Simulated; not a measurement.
# P8Nb6, a composed functional: a self-consistent calculation at fixed positions

Program: an electronic-structure code (development build), plane waves with its own PAW datasets. The cell is a known structure type with other elements put in, at an estimated volume. It was generated, and needn't be a real material.

## Input

Lengths are in Å, energies in eV and positions fractional. Keys for the starting density, mixing and convergence are left out.

```yaml
crystal:
  lattice:
    - [-3.877765, 3.877765, 3.877765]
    - [3.877765, -3.877765, 3.877765]
    - [3.877765, 3.877765, -3.877765]
  atoms:
    - { symbol: P, position: [0.166, 0.166, 0.166] }
    - { symbol: P, position: [0.834, 0.5, 0.0] }
    - { symbol: P, position: [0.5, 0.0, 0.334] }
    - { symbol: P, position: [0.0, 0.834, 0.5] }
    - { symbol: P, position: [0.334, 0.5, 0.0] }
    - { symbol: P, position: [0.666, 0.666, 0.666] }
    - { symbol: P, position: [0.0, 0.334, 0.5] }
    - { symbol: P, position: [0.5, 0.0, 0.834] }
    - { symbol: Nb, position: [0.25, 0.625, 0.375] }
    - { symbol: Nb, position: [0.375, 0.25, 0.625] }
    - { symbol: Nb, position: [0.75, 0.875, 0.125] }
    - { symbol: Nb, position: [0.125, 0.75, 0.875] }
    - { symbol: Nb, position: [0.625, 0.375, 0.25] }
    - { symbol: Nb, position: [0.875, 0.125, 0.75] }
kpoints:
  mp_grid: { grid: [4, 4, 4], shift: [0.0, 0.0, 0.0] }
magnetization:
  spin_polarized: false
scf:
  occupations: { method: gaussian, width: 0.0836 }
  lower_state_search: "off"
hamiltonian:
  pseudopotentials: { kind: paw }
  xc:
    exchange: { pbe: { weight: 1.0, kappa: 1.275, mu: 0.1345 } }
    correlation: { pbe: { weight: 1.0, beta: 0.0311 } }
basis:
  ecutwfc: 420
```

## Result

- Free energy: -33046.8374 eV per cell, -2360.4884 eV per atom (its zero depends on the PAW datasets)
- Energy extrapolated to zero smearing: -33046.8126 eV per cell
- Valence electrons: 118
- k-points at the start of the run: 8
- Spin: not polarised

Electrons near each atom are the smooth valence density's integral over a sphere (radii in Å: P 1.39, Nb 1.40). The spheres may overlap, only waves up to 11 Å⁻¹ are summed, and the values aren't ionic charges.

| Atom | Electrons |
|---|---|
| P 1 | 4.71 |
| P 2 | 4.71 |
| P 3 | 4.71 |
| P 4 | 4.71 |
| P 5 | 4.71 |
| P 6 | 4.71 |
| P 7 | 4.71 |
| P 8 | 4.71 |
| Nb 9 | 11.31 |
| Nb 10 | 11.31 |
| Nb 11 | 11.31 |
| Nb 12 | 11.31 |
| Nb 13 | 11.31 |
| Nb 14 | 11.31 |

Long-wave Fourier components of the smooth valence density, as its integral over the cell times exp(-iG·r), in electrons:

| h k l | d, Å | Re | Im |
|---|---|---|---|
| 1 1 0 | 3.166 | 8.39 | 16.7 |
| 1 0 1 | 3.166 | 8.39 | 16.7 |
| 0 1 1 | 3.166 | 8.39 | 16.7 |
| 0 1 -2 | 3.166 | 8.39 | 16.7 |
| 0 2 -1 | 3.166 | -8.39 | 16.7 |
| 1 1 -2 | 3.166 | -8.39 | -16.7 |
| 1 -2 1 | 3.166 | -8.39 | -16.7 |
| 2 0 -1 | 3.166 | 8.39 | -16.7 |
| 1 0 -2 | 3.166 | -8.39 | -16.7 |
| 2 -1 0 | 3.166 | -8.39 | 16.7 |
| 1 -2 0 | 3.166 | 8.39 | 16.7 |
| 2 -1 -1 | 3.166 | -8.39 | 16.7 |
| 0 0 2 | 2.742 | -9.22 | 0.00 |
| 0 2 0 | 2.742 | -9.22 | 0.00 |

This state isn't known to be the ground state.
